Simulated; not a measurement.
# Mn2V3Se2, r2SCAN: a self-consistent calculation at fixed positions

Program: an electronic-structure code (development build), plane waves with its own PAW datasets. The cell is a stack of two films. It was generated, and needn't be a real material.

## Input

Lengths are in Å, energies in eV and positions fractional. Keys for the starting density, mixing and convergence are left out.

```yaml
crystal:
  lattice:
    - [3.15426, -0.019464, -0.004628]
    - [-0.887226, 6.698311, -0.024069]
    - [-0.008002, -0.020626, 5.497452]
  atoms:
    - { symbol: Mn, position: [0.414604, 0.942813, 0.179471] }
    - { symbol: Mn, position: [0.439569, 0.544747, 0.367684] }
    - { symbol: V, position: [0.900576, 0.666013, 0.039959] }
    - { symbol: V, position: [0.900704, 0.212582, 0.305505] }
    - { symbol: Se, position: [0.129213, 0.049801, 0.726703] }
    - { symbol: Se, position: [0.30006, 0.588537, 0.761532] }
    - { symbol: V, position: [0.799601, 0.297798, 0.721272] }
kpoints:
  mp_grid: { grid: [6, 3, 4], shift: [0.0, 0.5, 0.0] }
magnetization:
  spin_polarized: false
scf:
  occupations: { method: fermi_dirac }
  lower_state_search: "off"
hamiltonian:
  pseudopotentials: { kind: paw }
  xc: r2scan
basis:
  ecutwfc: 500
```

## Result

- Free energy: -27510.0904 eV per cell, -3930.0129 eV per atom (its zero depends on the PAW datasets)
- Energy extrapolated to zero smearing: -27509.9465 eV per cell
- Valence electrons: 101
- k-points at the start of the run: 38
- Spin: not polarised

Electrons near each atom are the smooth valence density's integral over a sphere (radii in Å: Mn 1.40, V 1.40, Se 1.40). The spheres may overlap, only waves up to 11 Å⁻¹ are summed, and the values aren't ionic charges.

| Atom | Electrons |
|---|---|
| Mn 1 | 14.45 |
| Mn 2 | 14.63 |
| V 3 | 12.71 |
| V 4 | 12.16 |
| Se 5 | 15.39 |
| Se 6 | 15.79 |
| V 7 | 12.78 |

Long-wave Fourier components of the smooth valence density, as its integral over the cell times exp(-iG·r), in electrons:

| h k l | d, Å | Re | Im |
|---|---|---|---|
| 0 1 0 | 6.693 | -5.50 | -0.54 |
| 0 0 1 | 5.497 | 0.65 | 3.67 |
| 0 1 -1 | 4.264 | -1.01 | 18.7 |
| 0 1 1 | 4.232 | 11.1 | 10.0 |
| 0 2 0 | 3.346 | 12.4 | -22.6 |
| 1 0 0 | 3.124 | 1.75 | -9.91 |
| 1 -1 0 | 2.993 | -5.80 | 9.45 |
| 0 2 -1 | 2.868 | -11.5 | -0.87 |
| 0 2 1 | 2.849 | 4.53 | 1.28 |
| 0 0 2 | 2.749 | -33.5 | -0.95 |
| 1 0 -1 | 2.721 | -3.24 | -11.0 |
| 1 0 1 | 2.712 | 12.6 | 15.1 |
| 1 1 0 | 2.693 | 20.8 | -15.4 |
| 1 -1 -1 | 2.629 | -9.76 | -17.1 |

This state isn't known to be the ground state.
